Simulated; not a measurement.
# Si2Cu2Pr2, PBE: a self-consistent calculation at fixed positions

Program: an electronic-structure code (development build), plane waves with its own PAW datasets. The cell is strained, with displaced atoms. It was generated, and needn't be a real material.

## Input

Lengths are in Å, energies in eV and positions fractional. Keys for the starting density, mixing and convergence are left out.

```yaml
crystal:
  lattice:
    - [4.235075, -2.8e-05, -0.001283]
    - [-2.117561, 3.665506, -0.000683]
    - [-0.002403, -0.002866, 7.934828]
  atoms:
    - { symbol: Si, position: [0.332653, 0.668923, 0.746387] }
    - { symbol: Si, position: [0.627134, 0.319672, 0.246617] }
    - { symbol: Cu, position: [0.331854, 0.636998, 0.242264], spin: 1.0 }
    - { symbol: Cu, position: [0.65255, 0.318336, 0.750978], spin: 1.0 }
    - { symbol: Pr, position: [0.021654, 0.008196, 0.99085], spin: 2.0 }
    - { symbol: Pr, position: [0.999694, 0.993967, 0.500595], spin: 2.0 }
kpoints:
  mp_grid: { grid: [5, 5, 3], shift: [0.0, 0.0, 0.0] }
magnetization:
  spin_polarized: true
scf:
  occupations: { method: fermi_dirac, width: 0.0108 }
hamiltonian:
  pseudopotentials: { kind: paw }
  xc: pbe
basis:
  ecutwfc: 420
```

## Result

- Free energy: -28394.2590 eV per cell, -4732.3765 eV per atom (its zero depends on the PAW datasets)
- Energy extrapolated to zero smearing: -28394.2577 eV per cell
- Valence electrons: 72
- k-points at the start of the run: 38
- Spin: collinear
- Total spin moment of the cell: about 4.2 μB

Electrons near each atom are the smooth valence density's integral over a sphere (radii in Å: Si 1.40, Cu 1.40, Pr 1.40). The spheres may overlap, only waves up to 11 Å⁻¹ are summed, and the values aren't ionic charges. The spin moments are the program's own, from other spheres that don't overlap.

| Atom | Electrons | Spin moment, μB |
|---|---|---|
| Si 1 | 3.45 | -0.04 |
| Si 2 | 3.45 | -0.03 |
| Cu 3 | 18.67 | -0.01 |
| Cu 4 | 18.68 | -0.01 |
| Pr 5 | 10.45 | 2.01 |
| Pr 6 | 10.44 | 2.03 |

Long-wave Fourier components of the smooth valence density, as the integral over the cell of the density times exp(-iG·r), in electrons:

| h k l | d, Å | Re | Im |
|---|---|---|---|
| 0 0 1 | 7.935 | 0.98 | 0.71 |
| 0 0 2 | 3.967 | -20.8 | -0.71 |
| 1 -1 0 | 3.667 | -0.55 | 0.20 |
| 1 0 0 | 3.667 | -4.72 | -2.10 |
| 0 1 0 | 3.666 | -4.16 | -2.55 |
| 1 0 -1 | 3.330 | 22.8 | -0.83 |
| 1 -1 -1 | 3.329 | -25.1 | 2.64 |
| 1 -1 1 | 3.329 | 24.5 | -2.15 |
| 0 1 -1 | 3.329 | -23.3 | -4.04 |
| 1 0 1 | 3.328 | -23.8 | -1.97 |
| 0 1 1 | 3.327 | 22.2 | 3.73 |
| 1 0 -2 | 2.694 | 26.2 | -0.94 |
| 0 1 -2 | 2.693 | 23.6 | 0.77 |
| 1 -1 -2 | 2.693 | 20.2 | -2.41 |

This state isn't known to be the ground state. An open f shell has many self-consistent states, and a run often ends in a higher one.
